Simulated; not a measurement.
# AlSe3Lu, PBE: a self-consistent calculation at fixed positions

Program: an electronic-structure code (development build), plane waves with its own PAW datasets. The cell is a crystal's, with a point defect. It was generated, and needn't be a real material.

## Input

Lengths are in Å, energies in eV and positions fractional. Keys for the starting density, mixing and convergence are left out.

```yaml
crystal:
  lattice:
    - [4.766563, -0.001752, -0.022839]
    - [-0.001752, 4.74027, -0.004806]
    - [-0.022839, -0.004806, 4.753699]
  atoms:
    - { symbol: Al, position: [0.00384, 0.515515, 0.510079] }
    - { symbol: Se, position: [0.480221, 0.991117, 0.504105] }
    - { symbol: Se, position: [0.465554, 0.553007, 0.007487] }
    - { symbol: Lu, position: [0.988085, 0.037631, 0.980578] }
    - { symbol: Se, position: [0.504821, 0.445735, 0.47689] }
kpoints:
  mp_grid: { grid: [4, 4, 4], shift: [0.0, 0.5, 0.5] }
magnetization:
  spin_polarized: false
scf:
  occupations: { method: gaussian, width: 0.1604 }
hamiltonian:
  pseudopotentials: { kind: paw }
  xc: pbe
basis:
  ecutwfc: 420
```

## Result

- Free energy: -31675.1286 eV per cell, -6335.0257 eV per atom (its zero depends on the PAW datasets)
- Energy extrapolated to zero smearing: -31675.1001 eV per cell
- Valence electrons: 76
- k-points at the start of the run: 32
- Spin: not polarised

Electrons near each atom are the smooth valence density's integral over a sphere (radii in Å: Al 1.40, Se 1.40, Lu 1.40). The spheres may overlap, only waves up to 11 Å⁻¹ are summed, and the values aren't ionic charges.

| Atom | Electrons |
|---|---|
| Al 1 | 2.16 |
| Se 2 | 15.29 |
| Se 3 | 15.16 |
| Lu 4 | 22.66 |
| Se 5 | 15.68 |

Long-wave Fourier components of the smooth valence density, as its integral over the cell times exp(-iG·r), in electrons:

| h k l | d, Å | Re | Im |
|---|---|---|---|
| 1 0 0 | 4.766 | -17.4 | -2.63 |
| 0 0 1 | 4.753 | 5.88 | 0.47 |
| 0 1 0 | 4.740 | 6.81 | -4.03 |
| 1 0 -1 | 3.382 | 29.1 | -4.28 |
| 1 -1 0 | 3.362 | 25.6 | 6.55 |
| 0 1 -1 | 3.360 | 6.21 | -1.76 |
| 1 1 0 | 3.360 | 28.2 | -2.74 |
| 0 1 1 | 3.353 | 6.50 | 7.23 |
| 1 0 1 | 3.350 | 28.5 | 4.13 |
| 1 1 -1 | 2.754 | 26.1 | -4.85 |
| 1 -1 -1 | 2.752 | 26.0 | 14.9 |
| 1 -1 1 | 2.738 | 24.2 | 14.4 |
| 1 1 1 | 2.733 | 27.4 | -5.30 |
| 2 0 0 | 2.383 | 40.9 | 7.72 |

This state isn't known to be the ground state.
